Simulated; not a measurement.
# KF3CoO3ZrCa, PBE: a self-consistent calculation at fixed positions

Program: an electronic-structure code (development build), plane waves with its own PAW datasets. The cell is a stack of two films. It was generated, and needn't be a real material.

## Input

Lengths are in Å, energies in eV and positions fractional. Keys for the starting density, mixing and convergence are left out.

```yaml
crystal:
  lattice:
    - [4.085238, -0.043426, -0.018566]
    - [-0.043426, 4.099281, -0.007443]
    - [-0.04204, -0.016854, 8.914705]
  atoms:
    - { symbol: K, position: [0.582287, 0.138781, 0.128967] }
    - { symbol: F, position: [0.594186, 0.643077, 0.341529] }
    - { symbol: F, position: [0.077854, 0.194154, 0.333737] }
    - { symbol: F, position: [0.131959, 0.674522, 0.094412] }
    - { symbol: Co, position: [0.050541, 0.704519, 0.336932] }
    - { symbol: O, position: [0.251569, 0.03254, 0.846773] }
    - { symbol: O, position: [0.272711, 0.555857, 0.624544] }
    - { symbol: O, position: [0.705016, 0.530291, 0.836552] }
    - { symbol: Zr, position: [0.238659, 0.528538, 0.834028] }
    - { symbol: Ca, position: [0.689366, 0.072404, 0.594827] }
kpoints:
  mp_grid: { grid: [5, 5, 2], shift: [0.0, 0.0, 0.0] }
magnetization:
  spin_polarized: false
scf:
  occupations: { method: fermi_dirac }
  lower_state_search: "off"
hamiltonian:
  pseudopotentials: { kind: paw }
  xc: pbe
basis:
  ecutwfc: 420
```

## Result

- Free energy: -16798.9295 eV per cell, -1679.8929 eV per atom (its zero depends on the PAW datasets)
- Energy extrapolated to zero smearing: -16798.8160 eV per cell
- Valence electrons: 87
- k-points at the start of the run: 26
- Spin: not polarised

Electrons near each atom are the smooth valence density's integral over a sphere (radii in Å: K 1.40, F 0.96, Co 1.39, O 0.95, Zr 1.40, Ca 1.40). The spheres may overlap, only waves up to 11 Å⁻¹ are summed, and the values aren't ionic charges.

| Atom | Electrons |
|---|---|
| K 1 | 7.85 |
| F 2 | 6.70 |
| F 3 | 6.69 |
| F 4 | 6.67 |
| Co 5 | 16.48 |
| O 6 | 5.71 |
| O 7 | 5.68 |
| O 8 | 5.74 |
| Zr 9 | 10.88 |
| Ca 10 | 8.24 |

Long-wave Fourier components of the smooth valence density, as its integral over the cell times exp(-iG·r), in electrons:

| h k l | d, Å | Re | Im |
|---|---|---|---|
| 0 0 1 | 8.914 | -3.95 | -6.83 |
| 0 0 2 | 4.457 | -16.2 | 16.6 |
| 0 1 0 | 4.099 | -10.9 | 13.4 |
| 1 0 0 | 4.084 | 8.14 | -12.2 |
| 0 1 -1 | 3.729 | -10.5 | -0.54 |
| 1 0 -1 | 3.726 | -7.68 | 7.56 |
| 0 1 1 | 3.718 | 7.96 | -6.61 |
| 1 0 1 | 3.700 | -2.10 | -17.9 |
| 1 0 -2 | 3.025 | -12.2 | -8.86 |
| 0 1 -2 | 3.023 | 17.2 | 6.60 |
| 0 1 2 | 3.011 | -4.73 | -14.8 |
| 1 0 2 | 2.997 | 2.68 | 17.8 |
| 0 0 3 | 2.971 | 7.81 | -0.27 |
| 1 -1 0 | 2.924 | -11.1 | -2.94 |

This state isn't known to be the ground state.
